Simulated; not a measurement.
# As2Na6, r2SCAN: a self-consistent calculation at fixed positions

Program: an electronic-structure code (development build), plane waves with its own PAW datasets. The cell is a slab in vacuum. It was generated, and needn't be a real material.

## Input

Lengths are in Å, energies in eV and positions fractional. Keys for the starting density, mixing and convergence are left out.

```yaml
crystal:
  lattice:
    - [4.961479, 0.0, 0.0]
    - [-2.497292, -4.224439, 0.0]
    - [0.0, 0.0, 18.443097]
  atoms:
    - { symbol: As, position: [0.634691, 0.340776, 0.126967] }
    - { symbol: As, position: [0.363336, 0.689691, 0.330349] }
    - { symbol: Na, position: [0.984659, 0.008809, 0.1399] }
    - { symbol: Na, position: [0.023799, 0.962965, 0.351345] }
    - { symbol: Na, position: [0.687159, 0.284033, 0.270742] }
    - { symbol: Na, position: [0.337459, 0.65793, 0.03911] }
    - { symbol: Na, position: [0.646505, 0.322211, 0.430048] }
    - { symbol: Na, position: [0.349574, 0.651462, 0.20166] }
kpoints:
  mp_grid: { grid: [4, 4, 1], shift: [0.0, 0.0, 0.0] }
magnetization:
  spin_polarized: false
scf:
  occupations: { method: cold, width: 0.0293 }
  lower_state_search: "off"
hamiltonian:
  pseudopotentials: { kind: paw }
  xc: r2scan
basis:
  ecutwfc: 500
```

## Result

- Free energy: -18663.1141 eV per cell, -2332.8893 eV per atom (its zero depends on the PAW datasets)
- Energy extrapolated to zero smearing: -18663.1141 eV per cell
- Valence electrons: 84
- k-points at the start of the run: 10
- Spin: not polarised

Electrons near each atom are the smooth valence density's integral over a sphere (radii in Å: As 1.40, Na 1.40). The spheres may overlap, only waves up to 11 Å⁻¹ are summed, and the values aren't ionic charges.

| Atom | Electrons |
|---|---|
| As 1 | 14.07 |
| As 2 | 14.12 |
| Na 3 | 8.37 |
| Na 4 | 8.39 |
| Na 5 | 8.43 |
| Na 6 | 8.18 |
| Na 7 | 8.18 |
| Na 8 | 8.51 |

Long-wave Fourier components of the smooth valence density, as the integral over the cell of the density times exp(-iG·r), in electrons:

| h k l | d, Å | Re | Im |
|---|---|---|---|
| 0 0 1 | 18.443 | 5.70 | -61.0 |
| 0 0 2 | 9.222 | -14.5 | -2.62 |
| 0 0 3 | 6.148 | 4.93 | -16.3 |
| 0 0 4 | 4.611 | -19.8 | -7.89 |
| 1 -1 0 | 4.286 | -9.89 | 0.28 |
| 1 0 0 | 4.271 | -17.2 | -0.08 |
| 0 1 0 | 4.224 | -9.75 | 0.73 |
| 1 -1 1 | 4.174 | 2.05 | 10.5 |
| 1 -1 -1 | 4.174 | 0.02 | -2.86 |
| 1 0 1 | 4.161 | -1.93 | 9.06 |
| 1 0 -1 | 4.161 | -2.18 | -13.1 |
| 0 1 1 | 4.118 | -3.14 | 5.89 |
| 0 1 -1 | 4.118 | -4.93 | -4.52 |
| 1 -1 2 | 3.886 | -0.95 | -7.93 |

This state isn't known to be the ground state.
